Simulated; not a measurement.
# Sn4Ho4Ni4, PBE: a self-consistent calculation at fixed positions

Program: an electronic-structure code (development build), plane waves with its own PAW datasets. The cell is a known structure type with other elements put in, then strained and with its atoms displaced. It was generated, and needn't be a real material.

## Input

Lengths are in Å, energies in eV and positions fractional. Keys for the starting density, mixing and convergence are left out.

```yaml
crystal:
  lattice:
    - [6.946825, -0.000398, -0.000222]
    - [-0.000251, 4.381698, 0.000284]
    - [-0.000241, 0.000489, 7.547115]
  atoms:
    - { symbol: Sn, position: [0.31063, 0.250948, 0.407787] }
    - { symbol: Sn, position: [0.20203, 0.761168, 0.920868] }
    - { symbol: Sn, position: [0.803515, 0.234105, 0.089987] }
    - { symbol: Sn, position: [0.695176, 0.761978, 0.602292] }
    - { symbol: Ho, position: [0.009673, 0.243703, 0.692662] }
    - { symbol: Ho, position: [0.504483, 0.757096, 0.212088] }
    - { symbol: Ho, position: [0.487842, 0.238285, 0.814153] }
    - { symbol: Ho, position: [0.000812, 0.787425, 0.31409] }
    - { symbol: Ni, position: [0.195263, 0.252595, 0.086488] }
    - { symbol: Ni, position: [0.303431, 0.741917, 0.599597] }
    - { symbol: Ni, position: [0.696735, 0.255179, 0.407966] }
    - { symbol: Ni, position: [0.793869, 0.732419, 0.906471] }
kpoints:
  mp_grid: { grid: [3, 4, 3], shift: [0.0, 0.5, 0.5] }
magnetization:
  spin_polarized: false
scf:
  occupations: { method: fermi_dirac }
  lower_state_search: "off"
hamiltonian:
  pseudopotentials: { kind: paw }
  xc: pbe
basis:
  ecutwfc: 420
```

## Result

- Free energy: -92730.0675 eV per cell, -7727.5056 eV per atom (its zero depends on the PAW datasets)
- Energy extrapolated to zero smearing: -92728.6959 eV per cell
- Valence electrons: 212
- k-points at the start of the run: 18
- Spin: not polarised

Electrons near each atom are the smooth valence density's integral over a sphere (radii in Å: Sn 1.40, Ho 1.40, Ni 1.38). The spheres may overlap, only waves up to 11 Å⁻¹ are summed, and the values aren't ionic charges.

| Atom | Electrons |
|---|---|
| Sn 1 | 12.57 |
| Sn 2 | 12.58 |
| Sn 3 | 12.56 |
| Sn 4 | 12.58 |
| Ho 5 | 19.06 |
| Ho 6 | 19.09 |
| Ho 7 | 19.06 |
| Ho 8 | 19.04 |
| Ni 9 | 17.80 |
| Ni 10 | 17.75 |
| Ni 11 | 17.75 |
| Ni 12 | 17.77 |

Long-wave Fourier components of the smooth valence density, as its integral over the cell times exp(-iG·r), in electrons:

| h k l | d, Å | Re | Im |
|---|---|---|---|
| 0 0 1 | 7.547 | -0.46 | 0.53 |
| 1 0 0 | 6.947 | -1.84 | -1.78 |
| 1 0 -1 | 5.111 | 3.58 | -0.93 |
| 1 0 1 | 5.111 | 7.92 | -0.49 |
| 0 1 0 | 4.382 | 5.77 | -0.54 |
| 0 1 1 | 3.790 | 3.17 | -5.27 |
| 0 1 -1 | 3.789 | -4.58 | 0.93 |
| 0 0 2 | 3.774 | -7.57 | 4.07 |
| 1 -1 0 | 3.706 | 4.96 | 1.21 |
| 1 1 0 | 3.706 | 0.17 | -1.66 |
| 2 0 0 | 3.473 | -15.9 | -1.11 |
| 1 -1 -1 | 3.327 | 14.9 | -1.15 |
| 1 1 1 | 3.327 | -18.1 | -7.21 |
| 1 -1 1 | 3.327 | 15.2 | -2.66 |

This state isn't known to be the ground state.
